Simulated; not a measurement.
# La4I2Fe4PtZr, a composed functional: a self-consistent calculation at fixed positions

Program: an electronic-structure code (development build), plane waves with its own PAW datasets. The cell is a stack of two films. It was generated, and needn't be a real material.

## Input

Lengths are in Å, energies in eV and positions fractional. Keys for the starting density, mixing and convergence are left out.

```yaml
crystal:
  lattice:
    - [3.642137, -0.214953, 0.020242]
    - [-1.206714, 3.512673, 0.015475]
    - [0.132829, 0.149372, 24.954101]
  atoms:
    - { symbol: La, position: [0.990611, 0.040291, 0.178968] }
    - { symbol: La, position: [0.006815, 0.040177, 0.603256] }
    - { symbol: La, position: [0.990261, 0.054721, 0.788538] }
    - { symbol: La, position: [0.001798, 0.036903, 0.362658] }
    - { symbol: I, position: [0.648298, 0.371847, 0.060801] }
    - { symbol: I, position: [0.318442, 0.710036, 0.48419] }
    - { symbol: Fe, position: [0.66109, 0.375676, 0.27441] }
    - { symbol: Fe, position: [0.344446, 0.712271, 0.696993] }
    - { symbol: Fe, position: [0.663426, 0.374905, 0.692348] }
    - { symbol: Fe, position: [0.334942, 0.716856, 0.269095] }
    - { symbol: Pt, position: [0.287776, 0.845955, 0.956926] }
    - { symbol: Zr, position: [0.767918, 0.327966, 0.897692] }
kpoints:
  mp_grid: { grid: [5, 5, 1], shift: [0.0, 0.5, 0.5] }
magnetization:
  spin_polarized: false
scf:
  occupations: { method: gaussian, width: 0.0102 }
  lower_state_search: "off"
hamiltonian:
  pseudopotentials: { kind: paw }
  xc: { exchange: b88, correlation: lyp }
basis:
  ecutwfc: 420
```

## Result

- Free energy: -74837.8198 eV per cell, -6236.4850 eV per atom (its zero depends on the PAW datasets)
- Energy extrapolated to zero smearing: -74837.8188 eV per cell
- Valence electrons: 172
- k-points at the start of the run: 13
- Spin: not polarised

Electrons near each atom are the smooth valence density's integral over a sphere (radii in Å: La 1.40, I 1.40, Fe 1.40, Pt 1.40, Zr 1.40). The spheres may overlap, only waves up to 11 Å⁻¹ are summed, and the values aren't ionic charges.

| Atom | Electrons |
|---|---|
| La 1 | 8.24 |
| La 2 | 8.26 |
| La 3 | 8.31 |
| La 4 | 8.27 |
| I 5 | 15.10 |
| I 6 | 15.16 |
| Fe 7 | 16.14 |
| Fe 8 | 16.17 |
| Fe 9 | 16.18 |
| Fe 10 | 16.15 |
| Pt 11 | 16.97 |
| Zr 12 | 10.10 |

Long-wave Fourier components of the smooth valence density, as its integral over the cell times exp(-iG·r), in electrons:

| h k l | d, Å | Re | Im |
|---|---|---|---|
| 0 0 1 | 24.951 | 2.02 | 1.39 |
| 0 0 2 | 12.476 | -22.4 | -2.73 |
| 0 0 3 | 8.317 | 33.8 | 14.8 |
| 0 0 4 | 6.238 | 31.7 | 18.2 |
| 0 0 5 | 4.990 | -45.4 | -19.4 |
| 0 0 6 | 4.159 | -6.49 | 4.54 |
| 0 0 7 | 3.564 | 1.64 | 16.9 |
| 0 1 0 | 3.435 | -10.9 | 8.22 |
| 0 1 1 | 3.409 | 1.15 | -10.8 |
| 0 1 -1 | 3.397 | 2.07 | -16.5 |
| 1 0 0 | 3.374 | -20.1 | -5.77 |
| 1 0 1 | 3.351 | -0.03 | 14.4 |
| 1 0 -1 | 3.337 | -2.31 | 9.65 |
| 0 1 2 | 3.323 | 3.77 | 15.4 |

This state isn't known to be the ground state.
